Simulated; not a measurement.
# LuAl8Fe4, PBE: a self-consistent calculation at fixed positions

Program: an electronic-structure code (development build), plane waves with its own PAW datasets. The cell matches entry 8104154 of the Crystallography Open Database, at 1.029 times its volume per atom.

## Input

Lengths are in Å, energies in eV and positions fractional. Keys for the starting density, mixing and convergence are left out.

```yaml
crystal:
  lattice:
    - [0.0, 0.0, 5.092522]
    - [4.404682, -4.404682, 2.546261]
    - [4.404682, 4.404682, -2.546261]
  atoms:
    - { symbol: Lu, position: [0.0, 0.0, 0.0] }
    - { symbol: Al, position: [0.5, 0.7807, 0.7807] }
    - { symbol: Al, position: [0.2807, 0.2193, 0.7807] }
    - { symbol: Al, position: [0.5, 0.2193, 0.2193] }
    - { symbol: Al, position: [0.7193, 0.7807, 0.2193] }
    - { symbol: Al, position: [0.0, 0.34049, 0.34049] }
    - { symbol: Al, position: [0.34049, 0.65951, 0.34049] }
    - { symbol: Al, position: [0.0, 0.65951, 0.65951] }
    - { symbol: Al, position: [0.65951, 0.34049, 0.65951] }
    - { symbol: Fe, position: [0.5, 0.0, 0.5] }
    - { symbol: Fe, position: [0.5, 0.5, 0.0] }
    - { symbol: Fe, position: [0.0, 0.0, 0.5] }
    - { symbol: Fe, position: [0.0, 0.5, 0.0] }
kpoints:
  mp_grid: { grid: [4, 3, 3], shift: [0.0, 0.0, 0.0] }
magnetization:
  spin_polarized: false
scf:
  occupations: { method: fermi_dirac }
  lower_state_search: "off"
hamiltonian:
  pseudopotentials: { kind: paw }
  xc: pbe
basis:
  ecutwfc: 420
```

## Result

- Free energy: -36959.0272 eV per cell, -2843.0021 eV per atom (its zero depends on the PAW datasets)
- Energy extrapolated to zero smearing: -36958.7810 eV per cell
- Valence electrons: 113
- k-points at the start of the run: 14
- Spin: not polarised

Electrons near each atom are the smooth valence density's integral over a sphere (radii in Å: Lu 1.40, Al 1.40, Fe 1.40). The spheres may overlap, only waves up to 11 Å⁻¹ are summed, and the values aren't ionic charges.

| Atom | Electrons |
|---|---|
| Lu 1 | 22.88 |
| Al 2 | 2.37 |
| Al 3 | 2.37 |
| Al 4 | 2.37 |
| Al 5 | 2.37 |
| Al 6 | 2.21 |
| Al 7 | 2.21 |
| Al 8 | 2.21 |
| Al 9 | 2.21 |
| Fe 10 | 15.89 |
| Fe 11 | 15.89 |
| Fe 12 | 15.89 |
| Fe 13 | 15.89 |

Long-wave Fourier components of the smooth valence density, as its integral over the cell times exp(-iG·r), in electrons:

| h k l | d, Å | Re | Im |
|---|---|---|---|
| 0 0 1 | 6.229 | 19.6 | 0.00 |
| 0 1 0 | 6.229 | 19.6 | 0.00 |
| 1 0 0 | 4.409 | 18.4 | 0.00 |
| 1 0 -1 | 4.409 | 18.4 | 0.00 |
| 1 1 0 | 4.409 | 18.4 | 0.00 |
| 1 1 -1 | 4.409 | 18.4 | 0.00 |
| 0 1 1 | 4.405 | -32.1 | 0.00 |
| 0 1 -1 | 4.405 | -32.1 | 0.00 |
| 1 0 1 | 3.116 | 17.3 | 0.00 |
| 1 0 -2 | 3.116 | 17.3 | 0.00 |
| 1 1 1 | 3.116 | 17.3 | 0.00 |
| 1 1 -2 | 3.116 | 17.3 | 0.00 |
| 1 2 0 | 3.116 | 17.3 | 0.00 |
| 1 2 -1 | 3.116 | 17.3 | 0.00 |

This state isn't known to be the ground state.
